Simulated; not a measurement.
# P4Be2, r2SCAN: a self-consistent calculation at fixed positions

Program: an electronic-structure code (development build), plane waves with its own PAW datasets. The cell is a known structure type with other elements put in, then strained and with its atoms displaced. It was generated, and needn't be a real material.

## Input

Lengths are in Å, energies in eV and positions fractional. Keys for the starting density, mixing and convergence are left out.

```yaml
crystal:
  lattice:
    - [0.0061, 2.871814, -0.005593]
    - [3.900222, -1.427651, -0.006998]
    - [-0.566308, 1.446064, -5.881897]
  atoms:
    - { symbol: P, position: [0.633442, 0.813382, 0.605157] }
    - { symbol: P, position: [0.407109, 0.168711, 0.405923] }
    - { symbol: P, position: [0.0716, 0.25311, 0.980437] }
    - { symbol: P, position: [0.837375, 0.742087, 0.022883] }
    - { symbol: Be, position: [0.869436, 0.414806, 0.71485] }
    - { symbol: Be, position: [0.169024, 0.591171, 0.264016] }
kpoints:
  mp_grid: { grid: [7, 5, 3], shift: [0.5, 0.0, 0.0] }
magnetization:
  spin_polarized: false
scf:
  occupations: { method: fermi_dirac }
  lower_state_search: "off"
hamiltonian:
  pseudopotentials: { kind: paw }
  xc: r2scan
basis:
  ecutwfc: 500
```

## Result

- Free energy: -3219.1758 eV per cell, -536.5293 eV per atom (its zero depends on the PAW datasets)
- Energy extrapolated to zero smearing: -3219.1457 eV per cell
- Valence electrons: 24
- k-points at the start of the run: 53
- Spin: not polarised

Electrons near each atom are the smooth valence density's integral over a sphere (radii in Å: P 1.39, Be 1.31). The spheres may overlap, only waves up to 11 Å⁻¹ are summed, and the values aren't ionic charges.

| Atom | Electrons |
|---|---|
| P 1 | 4.84 |
| P 2 | 4.80 |
| P 3 | 5.31 |
| P 4 | 5.35 |
| Be 5 | 2.64 |
| Be 6 | 2.69 |

Long-wave Fourier components of the smooth valence density, as its integral over the cell times exp(-iG·r), in electrons:

| h k l | d, Å | Re | Im |
|---|---|---|---|
| 0 0 1 | 5.880 | 0.96 | 0.10 |
| 0 1 0 | 3.886 | 0.49 | 0.18 |
| 0 1 -1 | 3.392 | -0.67 | 0.11 |
| 0 1 1 | 3.111 | -2.16 | -0.03 |
| 0 0 2 | 2.940 | 3.22 | -0.33 |
| 1 0 0 | 2.646 | 0.42 | 0.70 |
| 1 -1 1 | 2.643 | -0.15 | 0.78 |
| 1 0 1 | 2.613 | 1.87 | 0.52 |
| 1 -1 0 | 2.602 | 1.45 | 0.41 |
| 0 1 -2 | 2.458 | -1.49 | -0.34 |
| 1 -1 2 | 2.256 | 2.26 | -0.20 |
| 1 0 -1 | 2.253 | 2.54 | 0.06 |
| 0 1 2 | 2.245 | 2.02 | 0.04 |
| 1 0 2 | 2.193 | 1.34 | 0.23 |

This state isn't known to be the ground state.
